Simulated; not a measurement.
# NiMn4Al8, a composed functional: a self-consistent calculation at fixed positions

Program: an electronic-structure code (development build), plane waves with its own PAW datasets. The cell is a known structure type with other elements put in, at an estimated volume. It was generated, and needn't be a real material.

## Input

Lengths are in Å, energies in eV and positions fractional. Keys for the starting density, mixing and convergence are left out.

```yaml
crystal:
  lattice:
    - [0.0, 0.0, 4.922669]
    - [4.265199, -4.265199, 2.461335]
    - [4.265199, 4.265199, -2.461335]
  atoms:
    - { symbol: Ni, position: [0.0, 0.0, 0.0] }
    - { symbol: Mn, position: [0.5, 0.0, 0.5] }
    - { symbol: Mn, position: [0.5, 0.5, 0.0] }
    - { symbol: Mn, position: [0.0, 0.0, 0.5] }
    - { symbol: Mn, position: [0.0, 0.5, 0.0] }
    - { symbol: Al, position: [0.5, 0.781, 0.781] }
    - { symbol: Al, position: [0.281, 0.219, 0.781] }
    - { symbol: Al, position: [0.5, 0.219, 0.219] }
    - { symbol: Al, position: [0.719, 0.781, 0.219] }
    - { symbol: Al, position: [0.0, 0.3378, 0.3378] }
    - { symbol: Al, position: [0.3378, 0.6622, 0.3378] }
    - { symbol: Al, position: [0.0, 0.6622, 0.6622] }
    - { symbol: Al, position: [0.6622, 0.3378, 0.6622] }
kpoints:
  mp_grid: { grid: [4, 3, 3], shift: [0.0, 0.0, 0.0] }
magnetization:
  spin_polarized: false
scf:
  occupations: { method: fermi_dirac }
  lower_state_search: "off"
hamiltonian:
  pseudopotentials: { kind: paw }
  xc: { exchange: { rpw86: 0.49, slater: 0.51 }, correlation: lda }
basis:
  ecutwfc: 420
```

## Result

- Free energy: -25705.1954 eV per cell, -1977.3227 eV per atom (its zero depends on the PAW datasets)
- Energy extrapolated to zero smearing: -25705.0044 eV per cell
- Valence electrons: 102
- k-points at the start of the run: 14
- Spin: not polarised

Electrons near each atom are the smooth valence density's integral over a sphere (radii in Å: Ni 1.38, Mn 1.40, Al 1.40). The spheres may overlap, only waves up to 11 Å⁻¹ are summed, and the values aren't ionic charges.

| Atom | Electrons |
|---|---|
| Ni 1 | 17.19 |
| Mn 2 | 15.05 |
| Mn 3 | 15.05 |
| Mn 4 | 15.05 |
| Mn 5 | 15.05 |
| Al 6 | 2.58 |
| Al 7 | 2.58 |
| Al 8 | 2.58 |
| Al 9 | 2.58 |
| Al 10 | 2.38 |
| Al 11 | 2.38 |
| Al 12 | 2.38 |
| Al 13 | 2.38 |

Long-wave Fourier components of the smooth valence density, as its integral over the cell times exp(-iG·r), in electrons:

| h k l | d, Å | Re | Im |
|---|---|---|---|
| 0 0 1 | 6.032 | 14.0 | 0.00 |
| 0 1 0 | 6.032 | 14.0 | 0.00 |
| 0 1 -1 | 4.265 | -32.6 | 0.00 |
| 0 1 1 | 4.265 | -32.6 | 0.00 |
| 1 1 -1 | 4.264 | 13.6 | 0.00 |
| 1 0 0 | 4.264 | 13.6 | 0.00 |
| 1 0 -1 | 4.264 | 13.6 | 0.00 |
| 1 1 0 | 4.264 | 13.6 | 0.00 |
| 0 0 2 | 3.016 | 52.6 | 0.00 |
| 0 2 0 | 3.016 | 52.6 | 0.00 |
| 1 0 -2 | 3.015 | 13.5 | 0.00 |
| 1 1 -2 | 3.015 | 13.5 | 0.00 |
| 1 0 1 | 3.015 | 13.5 | 0.00 |
| 1 1 1 | 3.015 | 13.5 | 0.00 |

This state isn't known to be the ground state.
